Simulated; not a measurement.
# Cr2F4, a composed functional +U: a self-consistent calculation at fixed positions

Program: an electronic-structure code (development build), plane waves with its own PAW datasets. The cell is strained, with displaced atoms. It was generated, and needn't be a real material.

## Input

Lengths are in Å, energies in eV and positions fractional. Keys for the starting density, mixing and convergence are left out.

```yaml
crystal:
  lattice:
    - [4.743472, -0.018372, 0.003138]
    - [-0.018318, 4.730243, -0.026438]
    - [-0.395433, -0.017974, 3.449764]
  atoms:
    - { symbol: Cr, position: [0.993747, 0.004047, 0.995281], spin: 3.0 }
    - { symbol: Cr, position: [0.497974, 0.497506, 0.496659], spin: 3.0 }
    - { symbol: F, position: [0.301334, 0.289605, 0.038967] }
    - { symbol: F, position: [0.199935, 0.792235, 0.463088] }
    - { symbol: F, position: [0.699933, 0.700698, 0.961052] }
    - { symbol: F, position: [0.805326, 0.201342, 0.544261] }
kpoints:
  mp_grid: { grid: [4, 4, 5], shift: [0.0, 0.0, 0.0] }
magnetization:
  spin_polarized: true
scf:
  occupations: { method: methfessel_paxton, width: 0.0141 }
hamiltonian:
  pseudopotentials: { kind: paw }
  xc:
    exchange: { pbe: { weight: 1.0, kappa: 1.296, mu: 0.1173 } }
    correlation: pbesol
  hubbard:
    projectors: all-electron-ortho-atomic
    sites: [{ species: Cr, l: d, u_eff: 1.1 }]
basis:
  ecutwfc: 420
```

## Result

- Free energy: -9898.2915 eV per cell, -1649.7152 eV per atom (its zero depends on the PAW datasets)
- Energy extrapolated to zero smearing: -9898.2915 eV per cell
- Valence electrons: 56
- k-points at the start of the run: 42
- Spin: collinear
- Total spin moment of the cell: about 8.0 μB

Electrons near each atom are the smooth valence density's integral over a sphere (radii in Å: Cr 1.40, F 0.96). The spheres may overlap, only waves up to 11 Å⁻¹ are summed, and the values aren't ionic charges. The spin moments are the program's own, from other spheres that don't overlap.

| Atom | Electrons | Spin moment, μB |
|---|---|---|
| Cr 1 | 13.39 | 3.05 |
| Cr 2 | 13.34 | 3.09 |
| F 3 | 6.74 | 0.02 |
| F 4 | 6.72 | 0.02 |
| F 5 | 6.73 | 0.02 |
| F 6 | 6.74 | 0.02 |

Long-wave Fourier components of the smooth valence density, as its integral over the cell times exp(-iG·r), in electrons:

| h k l | d, Å | Re | Im |
|---|---|---|---|
| 0 1 0 | 4.730 | 0.08 | -0.49 |
| 1 0 0 | 4.713 | 0.15 | 0.24 |
| 0 0 1 | 3.450 | 0.03 | 0.35 |
| 1 -1 0 | 3.354 | 21.9 | 0.56 |
| 1 1 0 | 3.324 | 21.7 | 0.21 |
| 1 0 -1 | 2.947 | 16.8 | 0.01 |
| 0 1 -1 | 2.802 | 12.1 | -0.80 |
| 0 1 1 | 2.772 | 12.2 | 0.20 |
| 1 0 1 | 2.645 | 6.23 | 1.14 |
| 1 1 -1 | 2.506 | -18.7 | -0.70 |
| 1 -1 -1 | 2.497 | 18.6 | 0.03 |
| 0 2 0 | 2.365 | 0.11 | -0.96 |
| 2 0 0 | 2.356 | 0.98 | 1.14 |
| 1 -1 1 | 2.322 | 14.7 | -0.06 |

This state isn't known to be the ground state.
